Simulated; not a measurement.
# Ir2CB2Ce, r2SCAN +U: a self-consistent calculation at fixed positions

Program: an electronic-structure code (development build), plane waves with its own PAW datasets. The cell is strained, with displaced atoms. It was generated, and needn't be a real material.

## Input

Lengths are in Å, energies in eV and positions fractional. Keys for the starting density, mixing and convergence are left out.

```yaml
crystal:
  lattice:
    - [0.000367, 3.831604, -0.000167]
    - [3.831834, 0.000367, -0.000976]
    - [1.917413, 1.916209, -5.15635]
  atoms:
    - { symbol: Ir, position: [0.76758, 0.284664, 0.508996], spin: 1.0 }
    - { symbol: Ir, position: [0.231975, 0.738282, 0.499241], spin: 1.0 }
    - { symbol: C, position: [0.970235, 0.991235, 0.001551] }
    - { symbol: B, position: [0.164492, 0.143007, 0.714991] }
    - { symbol: B, position: [0.84974, 0.86675, 0.275927] }
    - { symbol: Ce, position: [0.524398, 0.455949, 0.001826], spin: 1.0 }
kpoints:
  mp_grid: { grid: [5, 5, 4], shift: [0.5, 0.5, 0.0] }
magnetization:
  spin_polarized: true
scf:
  occupations: { method: fermi_dirac }
hamiltonian:
  pseudopotentials: { kind: paw }
  xc: r2scan
  hubbard:
    projectors: all-electron-ortho-atomic
    sites: [{ species: Ce, l: f, u: 5.96, j: 0.8 }]
basis:
  ecutwfc: 500
```

## Result

- Free energy: -31054.3975 eV per cell, -5175.7329 eV per atom (its zero depends on the PAW datasets)
- Energy extrapolated to zero smearing: -31054.3645 eV per cell
- Valence electrons: 56
- k-points at the start of the run: 51
- Spin: collinear
- Total spin moment of the cell: about 1.0 μB

Electrons near each atom are the smooth valence density's integral over a sphere (radii in Å: Ir 1.40, C 1.06, B 1.15, Ce 1.40). The spheres may overlap, only waves up to 11 Å⁻¹ are summed, and the values aren't ionic charges. The spin moments are the program's own, from other spheres that don't overlap.

| Atom | Electrons | Spin moment, μB |
|---|---|---|
| Ir 1 | 16.47 | -0.01 |
| Ir 2 | 16.46 | -0.01 |
| C 3 | 4.36 | 0.00 |
| B 4 | 3.55 | 0.00 |
| B 5 | 3.63 | 0.00 |
| Ce 6 | 9.40 | 0.95 |

Eigenvalues of the Hubbard occupation matrices (spin up; spin down):

- Ce 6 4f: 0.01 0.01 0.01 0.01 0.02 0.02 0.99; 0.01 0.01 0.01 0.01 0.01 0.01 0.02

Long-wave Fourier components of the smooth valence density, as its integral over the cell times exp(-iG·r), in electrons:

| h k l | d, Å | Re | Im |
|---|---|---|---|
| 0 0 1 | 5.156 | -17.2 | 0.57 |
| 0 1 1 | 3.592 | 3.36 | -1.87 |
| 1 0 1 | 3.592 | -3.88 | 1.54 |
| 1 0 0 | 3.592 | 1.41 | 1.39 |
| 0 1 0 | 3.591 | -4.01 | -1.31 |
| 1 1 1 | 2.710 | -8.87 | 2.50 |
| 1 -1 0 | 2.709 | -9.97 | -2.68 |
| 0 0 2 | 2.578 | 20.2 | -1.13 |
| 0 1 2 | 2.559 | -6.42 | -0.40 |
| 1 0 2 | 2.559 | -0.08 | 0.74 |
| 1 0 -1 | 2.558 | -4.55 | 1.00 |
| 0 1 -1 | 2.558 | -1.03 | -0.77 |
| 1 1 2 | 2.399 | 18.9 | -1.09 |
| 1 -1 -1 | 2.398 | 19.1 | 0.69 |

This state isn't known to be the ground state. An open f shell has many self-consistent states, and a run often ends in a higher one.
